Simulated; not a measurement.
# Al2Nd4, PBE: a self-consistent calculation at fixed positions

Program: an electronic-structure code (development build), plane waves with its own PAW datasets. The cell matches entry 1524488 of the Crystallography Open Database, at 1.044 times its volume per atom.

## Input

Lengths are in Å, energies in eV and positions fractional. Keys for the starting density, mixing and convergence are left out.

```yaml
crystal:
  lattice:
    - [0.0, 4.05877696, 4.05877696]
    - [4.05877696, 0.0, 4.05877696]
    - [4.05877696, 4.05877696, 0.0]
  atoms:
    - { symbol: Al, position: [0.0, 0.0, 0.0] }
    - { symbol: Al, position: [0.25, 0.25, 0.25] }
    - { symbol: Nd, position: [0.625, 0.625, 0.625], spin: 3.0 }
    - { symbol: Nd, position: [0.125, 0.625, 0.625], spin: 3.0 }
    - { symbol: Nd, position: [0.625, 0.625, 0.125], spin: 3.0 }
    - { symbol: Nd, position: [0.625, 0.125, 0.625], spin: 3.0 }
kpoints:
  mp_grid: { grid: [4, 4, 4], shift: [0.0, 0.0, 0.0] }
magnetization:
  spin_polarized: true
scf:
  occupations: { method: methfessel_paxton, width: 0.1555 }
hamiltonian:
  pseudopotentials: { kind: paw }
  xc: pbe
basis:
  ecutwfc: 420
```

## Result

- Free energy: -30397.2515 eV per cell, -5066.2086 eV per atom (its zero depends on the PAW datasets)
- Energy extrapolated to zero smearing: -30397.2613 eV per cell
- Valence electrons: 62
- k-points at the start of the run: 36 (the crystal's symmetry wasn't imposed)
- Spin: collinear
- Total spin moment of the cell: about 16.2 μB

Electrons near each atom are the smooth valence density's integral over a sphere (radii in Å: Al 1.40, Nd 1.40). The spheres may overlap, only waves up to 11 Å⁻¹ are summed, and the values aren't ionic charges. The spin moments are the program's own, from other spheres that don't overlap.

| Atom | Electrons | Spin moment, μB |
|---|---|---|
| Al 1 | 1.89 | 0.01 |
| Al 2 | 1.89 | 0.01 |
| Nd 3 | 12.14 | 3.55 |
| Nd 4 | 12.14 | 3.55 |
| Nd 5 | 12.14 | 3.55 |
| Nd 6 | 12.14 | 3.55 |

Long-wave Fourier components of the smooth valence density, as the integral over the cell of the density times exp(-iG·r), in electrons:

| h k l | d, Å | Re | Im |
|---|---|---|---|
| 0 0 1 | 4.687 | -12.6 | 12.6 |
| 0 1 0 | 4.687 | -12.6 | 12.6 |
| 1 0 0 | 4.687 | -12.6 | 12.6 |
| 1 1 1 | 4.687 | -12.6 | -12.6 |
| 0 1 -1 | 2.870 | 0.96 | 0.00 |
| 1 0 -1 | 2.870 | 0.96 | 0.00 |
| 1 1 2 | 2.870 | 0.96 | 0.00 |
| 1 -1 0 | 2.870 | 0.96 | 0.00 |
| 1 2 1 | 2.870 | 0.96 | 0.00 |
| 2 1 1 | 2.870 | 0.96 | 0.00 |
| 0 1 2 | 2.447 | 6.82 | 6.82 |
| 0 2 1 | 2.447 | 6.82 | 6.82 |
| 1 0 2 | 2.447 | 6.82 | 6.82 |
| 1 1 -1 | 2.447 | 6.82 | -6.82 |

This state isn't known to be the ground state. An open f shell has many self-consistent states, and a run often ends in a higher one.
